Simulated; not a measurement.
# F9P3KNi, PBE: a self-consistent calculation at fixed positions

Program: an electronic-structure code (development build), plane waves with its own PAW datasets. The cell is disordered. It was generated, and needn't be a real material.

## Input

Lengths are in Å, energies in eV and positions fractional. Keys for the starting density, mixing and convergence are left out.

```yaml
crystal:
  lattice:
    - [6.277277, -0.17807, -1.324117]
    - [1.526616, 6.710392, -0.45609]
    - [0.399131, 1.210599, 5.855051]
  atoms:
    - { symbol: F, position: [0.264531, 0.676436, 0.797512] }
    - { symbol: F, position: [0.370763, 0.164181, 0.377341] }
    - { symbol: F, position: [0.571492, 0.733465, 0.808273] }
    - { symbol: P, position: [0.218898, 0.997603, 0.933768] }
    - { symbol: P, position: [0.60229, 0.405882, 0.640145] }
    - { symbol: P, position: [0.424774, 0.793297, 0.38264] }
    - { symbol: F, position: [0.08627, 0.696833, 0.070136] }
    - { symbol: F, position: [0.654646, 0.42669, 0.050957] }
    - { symbol: F, position: [0.925934, 0.28686, 0.932858] }
    - { symbol: K, position: [0.880517, 0.009012, 0.394553] }
    - { symbol: F, position: [0.129016, 0.387705, 0.165146] }
    - { symbol: F, position: [0.475997, 0.213856, 0.990943] }
    - { symbol: F, position: [0.75381, 0.601898, 0.280334] }
    - { symbol: Ni, position: [0.139648, 0.393274, 0.615645] }
kpoints:
  mp_grid: { grid: [3, 3, 3], shift: [0.0, 0.0, 0.0] }
magnetization:
  spin_polarized: false
scf:
  occupations: { method: fermi_dirac }
  lower_state_search: "off"
hamiltonian:
  pseudopotentials: { kind: paw }
  xc: pbe
basis:
  ecutwfc: 420
```

## Result

- Free energy: -16896.6249 eV per cell, -1206.9018 eV per atom (its zero depends on the PAW datasets)
- Energy extrapolated to zero smearing: -16896.3699 eV per cell
- Valence electrons: 105
- k-points at the start of the run: 14
- Spin: not polarised

Electrons near each atom are the smooth valence density's integral over a sphere (radii in Å: F 0.96, P 1.39, K 1.40, Ni 1.38). The spheres may overlap, only waves up to 11 Å⁻¹ are summed, and the values aren't ionic charges.

| Atom | Electrons |
|---|---|
| F 1 | 6.51 |
| F 2 | 6.50 |
| F 3 | 6.49 |
| P 4 | 3.56 |
| P 5 | 3.50 |
| P 6 | 3.58 |
| F 7 | 6.47 |
| F 8 | 6.46 |
| F 9 | 6.50 |
| K 10 | 7.78 |
| F 11 | 6.45 |
| F 12 | 6.49 |
| F 13 | 6.47 |
| Ni 14 | 16.61 |

Long-wave Fourier components of the smooth valence density, as its integral over the cell times exp(-iG·r), in electrons:

| h k l | d, Å | Re | Im |
|---|---|---|---|
| 0 1 0 | 6.641 | -22.8 | -12.2 |
| 1 0 0 | 6.184 | 5.26 | -13.4 |
| 0 0 1 | 5.833 | 7.09 | 1.97 |
| 1 1 0 | 5.152 | -12.7 | -2.51 |
| 0 1 1 | 4.839 | -5.48 | -5.23 |
| 1 0 -1 | 4.678 | -15.1 | 7.42 |
| 1 -1 0 | 4.084 | -1.79 | 8.76 |
| 0 1 -1 | 4.035 | -3.21 | 9.65 |
| 1 0 1 | 3.911 | 6.96 | 3.53 |
| 1 1 -1 | 3.876 | 10.2 | -7.67 |
| 1 1 1 | 3.848 | 17.2 | -0.04 |
| 1 -1 -1 | 3.775 | 8.34 | -9.44 |
| 0 2 0 | 3.321 | -10.9 | 6.12 |
| 1 2 0 | 3.252 | 14.8 | 21.8 |

This state isn't known to be the ground state.
